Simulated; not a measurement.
# YBaFe2O5, r2SCAN +U: a self-consistent calculation at fixed positions

Program: an electronic-structure code (development build), plane waves with its own PAW datasets. The cell is a slab in vacuum. It was generated, and needn't be a real material.

## Input

Lengths are in Å, energies in eV and positions fractional. Keys for the starting density, mixing and convergence are left out.

```yaml
crystal:
  lattice:
    - [7.812132, 0.0, 0.0]
    - [-0.006521, 4.060297, 0.0]
    - [0.0, 0.0, 19.18742487]
  atoms:
    - { symbol: "Y", position: [0.492568, 0.985362, 0.44403054] }
    - { symbol: Ba, position: [0.001423, 0.98522, 0.44299848] }
    - { symbol: Fe, position: [0.262723, 0.480151, 0.54792625], spin: 4.0 }
    - { symbol: Fe, position: [0.731817, 0.50321, 0.55700152], spin: -4.0 }
    - { symbol: O, position: [0.983605, 0.524048, 0.54937273] }
    - { symbol: O, position: [0.317275, 0.48479, 0.44449325] }
    - { symbol: O, position: [0.694675, 0.482767, 0.44676783] }
    - { symbol: O, position: [0.310282, 0.005328, 0.55531288] }
    - { symbol: O, position: [0.689202, 0.019541, 0.55271037] }
kpoints:
  mp_grid: { grid: [3, 5, 1], shift: [0.5, 0.5, 0.0] }
magnetization:
  spin_polarized: true
scf:
  occupations: { method: fermi_dirac }
hamiltonian:
  pseudopotentials: { kind: paw }
  xc: r2scan
  hubbard:
    projectors: all-electron-ortho-atomic
    sites: [{ species: Fe, l: d, u: 3.48, j: 0.97 }]
efield:
  axis: 3
  dipole_correction: true
basis:
  ecutwfc: 500
```

## Result

- Free energy: -21639.6827 eV per cell, -2404.4092 eV per atom (its zero depends on the PAW datasets)
- Energy extrapolated to zero smearing: -21639.6602 eV per cell
- Valence electrons: 83
- k-points at the start of the run: 8
- Spin: collinear
- Total spin moment of the cell: about -0.9 μB

Electrons near each atom are the smooth valence density's integral over a sphere (radii in Å: Y 1.40, Ba 1.40, Fe 1.40, O 0.95). The spheres may overlap, only waves up to 11 Å⁻¹ are summed, and the values aren't ionic charges. The spin moments are the program's own, from other spheres that don't overlap.

| Atom | Electrons | Spin moment, μB |
|---|---|---|
| Y 1 | 8.62 | 0.00 |
| Ba 2 | 7.29 | 0.00 |
| Fe 3 | 15.26 | 3.32 |
| Fe 4 | 15.13 | -3.79 |
| O 5 | 5.58 | -0.24 |
| O 6 | 5.62 | 0.04 |
| O 7 | 5.57 | -0.14 |
| O 8 | 5.60 | 0.10 |
| O 9 | 5.60 | -0.21 |

Long-wave Fourier components of the smooth valence density, as the integral over the cell of the density times exp(-iG·r), in electrons:

| h k l | d, Å | Re | Im |
|---|---|---|---|
| 0 0 1 | 19.187 | -77.3 | 5.12 |
| 0 0 2 | 9.594 | 61.6 | -10.1 |
| 1 0 0 | 7.812 | -7.05 | 0.05 |
| 1 0 1 | 7.235 | 5.60 | 1.49 |
| 1 0 -1 | 7.235 | 7.56 | -1.22 |
| 0 0 3 | 6.396 | -39.5 | 14.3 |
| 1 0 2 | 6.058 | -3.61 | -3.23 |
| 1 0 -2 | 6.058 | -6.89 | 1.95 |
| 1 0 3 | 4.949 | 1.50 | 4.95 |
| 1 0 -3 | 4.949 | 5.01 | -2.25 |
| 0 0 4 | 4.797 | 15.3 | -17.3 |
| 1 0 4 | 4.088 | 0.38 | -6.32 |
| 1 0 -4 | 4.088 | -2.18 | 2.18 |
| 0 1 0 | 4.060 | -18.7 | -1.39 |

This state isn't known to be the ground state.
